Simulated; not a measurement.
# Si4Er2, PBE +U: a self-consistent calculation at fixed positions

Program: an electronic-structure code (development build), plane waves with its own PAW datasets. The cell is a known structure type with other elements put in, at an estimated volume. It was generated, and needn't be a real material.

## Input

Lengths are in Å, energies in eV and positions fractional. Keys for the starting density, mixing and convergence are left out.

```yaml
crystal:
  lattice:
    - [0.0, 4.0121572, 0.0]
    - [4.0121572, 0.0, 0.0]
    - [2.0060786, 2.0060786, -6.61698548]
  atoms:
    - { symbol: Si, position: [0.416, 0.416, 0.168], spin: 0.0 }
    - { symbol: Si, position: [0.166, 0.666, 0.668], spin: 0.0 }
    - { symbol: Si, position: [0.334, 0.834, 0.332], spin: 0.0 }
    - { symbol: Si, position: [0.584, 0.584, 0.832], spin: 0.0 }
    - { symbol: Er, position: [0.0, 0.0, 0.0], spin: 3.0 }
    - { symbol: Er, position: [0.75, 0.25, 0.5], spin: -3.0 }
kpoints:
  mp_grid: { grid: [5, 5, 3], shift: [0.0, 0.0, 0.5] }
magnetization:
  spin_polarized: true
scf:
  occupations: { method: fermi_dirac, width: 0.112 }
hamiltonian:
  pseudopotentials: { kind: paw }
  xc: pbe
  hubbard:
    projectors: all-electron-ortho-atomic
    sites: [{ species: Er, l: f, u_eff: 4.72 }]
basis:
  ecutwfc: 420
```

## Result

- Free energy: -26719.1481 eV per cell, -4453.1913 eV per atom (its zero depends on the PAW datasets)
- Energy extrapolated to zero smearing: -26719.0597 eV per cell
- Valence electrons: 60
- k-points at the start of the run: 38 (the crystal's symmetry wasn't imposed)
- Spin: collinear
- Total spin moment of the cell: about 0.0 μB

Electrons near each atom are the smooth valence density's integral over a sphere (radii in Å: Si 1.40, Er 1.40). The spheres may overlap, only waves up to 11 Å⁻¹ are summed, and the values aren't ionic charges. The spin moments are the program's own, from other spheres that don't overlap.

| Atom | Electrons | Spin moment, μB |
|---|---|---|
| Si 1 | 3.84 | 0.00 |
| Si 2 | 3.84 | 0.00 |
| Si 3 | 3.84 | 0.00 |
| Si 4 | 3.84 | 0.00 |
| Er 5 | 19.99 | 2.79 |
| Er 6 | 19.99 | -2.79 |

Long-wave Fourier components of the smooth valence density, as its integral over the cell times exp(-iG·r), in electrons:

| h k l | d, Å | Re | Im |
|---|---|---|---|
| 0 1 0 | 3.840 | 13.4 | -13.4 |
| 0 1 1 | 3.840 | 13.4 | 13.4 |
| 1 0 0 | 3.840 | 13.4 | 13.4 |
| 1 0 1 | 3.840 | 13.4 | -13.4 |
| 0 0 2 | 3.308 | 27.7 | 0.00 |
| 0 1 2 | 2.968 | 14.3 | -14.3 |
| 0 1 -1 | 2.968 | 14.3 | 14.3 |
| 1 0 2 | 2.968 | 14.3 | 14.3 |
| 1 0 -1 | 2.968 | 14.3 | -14.3 |
| 1 1 0 | 2.607 | 27.3 | 0.00 |
| 1 1 2 | 2.607 | 27.3 | 0.00 |
| 1 -1 1 | 2.607 | 27.3 | 0.00 |
| 1 -1 -1 | 2.607 | 27.3 | 0.00 |
| 0 1 3 | 2.209 | 11.7 | 11.7 |

This state isn't known to be the ground state. An open f shell has many self-consistent states, and a run often ends in a higher one.
